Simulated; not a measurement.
# Pb4Co4Ba2, PBE: a self-consistent calculation at fixed positions

Program: an electronic-structure code (development build), plane waves with its own PAW datasets. The cell is a known structure type with other elements put in, then strained and with its atoms displaced. It was generated, and needn't be a real material.

## Input

Lengths are in Å, energies in eV and positions fractional. Keys for the starting density, mixing and convergence are left out.

```yaml
crystal:
  lattice:
    - [4.822113, 0.048785, 0.1776]
    - [0.048785, 4.835029, 0.053939]
    - [0.430148, 0.13064, 11.595829]
  atoms:
    - { symbol: Pb, position: [0.000823, 0.487099, 0.856216] }
    - { symbol: Pb, position: [0.487719, 0.991123, 0.134091] }
    - { symbol: Co, position: [0.021417, 0.980792, 0.010439] }
    - { symbol: Co, position: [0.459301, 0.49775, 0.990367] }
    - { symbol: Co, position: [0.011778, 0.485957, 0.632746] }
    - { symbol: Co, position: [0.489676, 0.989036, 0.352776] }
    - { symbol: Ba, position: [0.008592, 0.472301, 0.25406] }
    - { symbol: Ba, position: [0.498479, 0.021322, 0.754032] }
    - { symbol: Pb, position: [0.991832, 0.003893, 0.493119] }
    - { symbol: Pb, position: [0.509841, 0.474195, 0.494334] }
kpoints:
  mp_grid: { grid: [4, 4, 2], shift: [0.0, 0.0, 0.5] }
magnetization:
  spin_polarized: false
scf:
  occupations: { method: fermi_dirac }
  lower_state_search: "off"
hamiltonian:
  pseudopotentials: { kind: paw }
  xc: pbe
basis:
  ecutwfc: 420
```

## Result

- Free energy: -80026.2877 eV per cell, -8002.6288 eV per atom (its zero depends on the PAW datasets)
- Energy extrapolated to zero smearing: -80026.0440 eV per cell
- Valence electrons: 144
- k-points at the start of the run: 16
- Spin: not polarised

Electrons near each atom are the smooth valence density's integral over a sphere (radii in Å: Pb 1.40, Co 1.39, Ba 1.40). The spheres may overlap, only waves up to 11 Å⁻¹ are summed, and the values aren't ionic charges.

| Atom | Electrons |
|---|---|
| Pb 1 | 12.11 |
| Pb 2 | 12.12 |
| Co 3 | 16.14 |
| Co 4 | 16.14 |
| Co 5 | 16.34 |
| Co 6 | 16.38 |
| Ba 7 | 7.38 |
| Ba 8 | 7.36 |
| Pb 9 | 12.04 |
| Pb 10 | 12.04 |

Long-wave Fourier components of the smooth valence density, as its integral over the cell times exp(-iG·r), in electrons:

| h k l | d, Å | Re | Im |
|---|---|---|---|
| 0 0 1 | 11.570 | 2.51 | -1.58 |
| 0 0 2 | 5.785 | 29.8 | 1.63 |
| 0 1 0 | 4.833 | 0.10 | -2.89 |
| 1 0 0 | 4.812 | 0.39 | -7.99 |
| 1 0 1 | 4.563 | -2.10 | 18.7 |
| 0 1 1 | 4.494 | 4.27 | -25.2 |
| 0 1 -1 | 4.426 | -1.12 | 32.3 |
| 1 0 -1 | 4.331 | -0.81 | -30.7 |
| 0 0 3 | 3.857 | 17.5 | -0.51 |
| 1 0 2 | 3.841 | 0.99 | -16.1 |
| 0 1 2 | 3.749 | -1.91 | 7.11 |
| 0 1 -2 | 3.671 | -0.95 | -4.78 |
| 1 0 -2 | 3.572 | 2.36 | 9.15 |
| 1 1 0 | 3.443 | -8.80 | 0.73 |

This state isn't known to be the ground state.
